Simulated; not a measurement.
# CrW, PBE0: a self-consistent calculation at fixed positions

Program: an electronic-structure code (development build), plane waves with its own PAW datasets. The cell is a known structure type with other elements put in, at an estimated volume. It was generated, and needn't be a real material.

## Input

Lengths are in Å, energies in eV and positions fractional. Keys for the starting density, mixing and convergence are left out.

```yaml
crystal:
  lattice:
    - [0.0, 2.337463, 2.337463]
    - [2.337463, 0.0, 2.337463]
    - [2.337463, 2.337463, 0.0]
  atoms:
    - { symbol: Cr, position: [0.0, 0.0, 0.0] }
    - { symbol: W, position: [0.5, 0.5, 0.5] }
kpoints:
  mp_grid: { grid: [4, 4, 4], shift: [0, 0, 0] }
magnetization:
  spin_polarized: false
scf:
  occupations: { method: gaussian, width: 0.1327 }
hamiltonian:
  pseudopotentials: { kind: paw }
  xc: pbe0
basis:
  ecutwfc: 420
```

## Result

The hybrid ran on the mesh above. Its free energy and density were then corrected to a 7×7×7 mesh, by adding the change that a PBE run showed between the two meshes.

- Free energy: -13755.7631 eV per cell, -6877.8816 eV per atom (its zero depends on the PAW datasets)
- Valence electrons: 28
- k-points at the start of the run: 8
- Spin: not polarised

Electrons near each atom are the smooth valence density's integral over a sphere (radii in Å: Cr 1.40, W 1.40). The spheres may overlap, only waves up to 11 Å⁻¹ are summed, and the values aren't ionic charges.

| Atom | Electrons |
|---|---|
| Cr 1 | 14.82 |
| W 2 | 13.18 |

Long-wave Fourier components of the smooth valence density, as its integral over the cell times exp(-iG·r), in electrons:

| h k l | d, Å | Re | Im |
|---|---|---|---|
| 0 0 1 | 2.699 | 2.29 | 0.00 |
| 0 1 0 | 2.699 | 2.29 | 0.00 |
| 1 0 0 | 2.699 | 2.29 | 0.00 |
| 1 1 1 | 2.699 | 2.29 | 0.00 |
| 0 1 1 | 2.337 | 12.9 | 0.00 |
| 1 0 1 | 2.337 | 12.9 | 0.00 |
| 1 1 0 | 2.337 | 12.9 | 0.00 |
| 0 1 -1 | 1.653 | 7.59 | 0.00 |
| 1 0 -1 | 1.653 | 7.59 | 0.00 |
| 1 1 2 | 1.653 | 7.59 | 0.00 |
| 1 2 1 | 1.653 | 7.59 | 0.00 |
| 1 -1 0 | 1.653 | 7.59 | 0.00 |
| 2 1 1 | 1.653 | 7.59 | 0.00 |
| 0 1 2 | 1.409 | 2.56 | 0.00 |

A later search on this cell and these settings reached a lower state, so the state above isn't the ground state.
